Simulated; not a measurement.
# CsBAg5S2, r2SCAN: a self-consistent calculation at fixed positions

Program: an electronic-structure code (development build), plane waves with its own PAW datasets. The cell is a known structure type with other elements put in, at an estimated volume. It was generated, and needn't be a real material.

## Input

Lengths are in Å, energies in eV and positions fractional. Keys for the starting density, mixing and convergence are left out.

```yaml
crystal:
  lattice:
    - [4.144606, 0.0, 0.0]
    - [0.0, 4.144606, 0.0]
    - [0.0, 0.0, 10.860958]
  atoms:
    - { symbol: Cs, position: [0.5, 0.5, 0.5] }
    - { symbol: B, position: [0.5, 0.5, 0.0] }
    - { symbol: Ag, position: [0.0, 0.0, 0.0] }
    - { symbol: Ag, position: [0.0, 0.5, 0.1962] }
    - { symbol: Ag, position: [0.5, 0.0, 0.1962] }
    - { symbol: Ag, position: [0.0, 0.5, 0.8038] }
    - { symbol: Ag, position: [0.5, 0.0, 0.8038] }
    - { symbol: S, position: [0.0, 0.0, 0.32073] }
    - { symbol: S, position: [0.0, 0.0, 0.67927] }
kpoints:
  mp_grid: { grid: [4, 4, 2], shift: [0.0, 0.0, 0.0] }
magnetization:
  spin_polarized: false
scf:
  occupations: { method: fermi_dirac }
  lower_state_search: "off"
hamiltonian:
  pseudopotentials: { kind: paw }
  xc: r2scan
basis:
  ecutwfc: 500
```

## Result

- Free energy: -45672.3954 eV per cell, -5074.7106 eV per atom (its zero depends on the PAW datasets)
- Energy extrapolated to zero smearing: -45672.3000 eV per cell
- Valence electrons: 119
- k-points at the start of the run: 12
- Spin: not polarised

Electrons near each atom are the smooth valence density's integral over a sphere (radii in Å: Cs 1.40, B 1.15, Ag 1.40, S 1.32). The spheres may overlap, only waves up to 11 Å⁻¹ are summed, and the values aren't ionic charges.

| Atom | Electrons |
|---|---|
| Cs 1 | 6.71 |
| B 2 | 2.02 |
| Ag 3 | 17.95 |
| Ag 4 | 18.12 |
| Ag 5 | 18.12 |
| Ag 6 | 18.12 |
| Ag 7 | 18.12 |
| S 8 | 5.44 |
| S 9 | 5.44 |

Long-wave Fourier components of the smooth valence density, as its integral over the cell times exp(-iG·r), in electrons:

| h k l | d, Å | Re | Im |
|---|---|---|---|
| 0 0 1 | 10.861 | 32.5 | 0.00 |
| 0 0 2 | 5.431 | -32.5 | 0.00 |
| 0 1 0 | 4.145 | 16.3 | 0.00 |
| 1 0 0 | 4.145 | 16.3 | 0.00 |
| 0 1 1 | 3.872 | 14.2 | 0.00 |
| 0 1 -1 | 3.872 | 14.2 | 0.00 |
| 1 0 1 | 3.872 | 14.2 | 0.00 |
| 1 0 -1 | 3.872 | 14.2 | 0.00 |
| 0 0 3 | 3.620 | -29.7 | 0.00 |
| 0 1 2 | 3.295 | 4.69 | 0.00 |
| 0 1 -2 | 3.295 | 4.69 | 0.00 |
| 1 0 2 | 3.295 | 4.69 | 0.00 |
| 1 0 -2 | 3.295 | 4.69 | 0.00 |
| 1 1 0 | 2.931 | -28.2 | 0.00 |

This state isn't known to be the ground state.
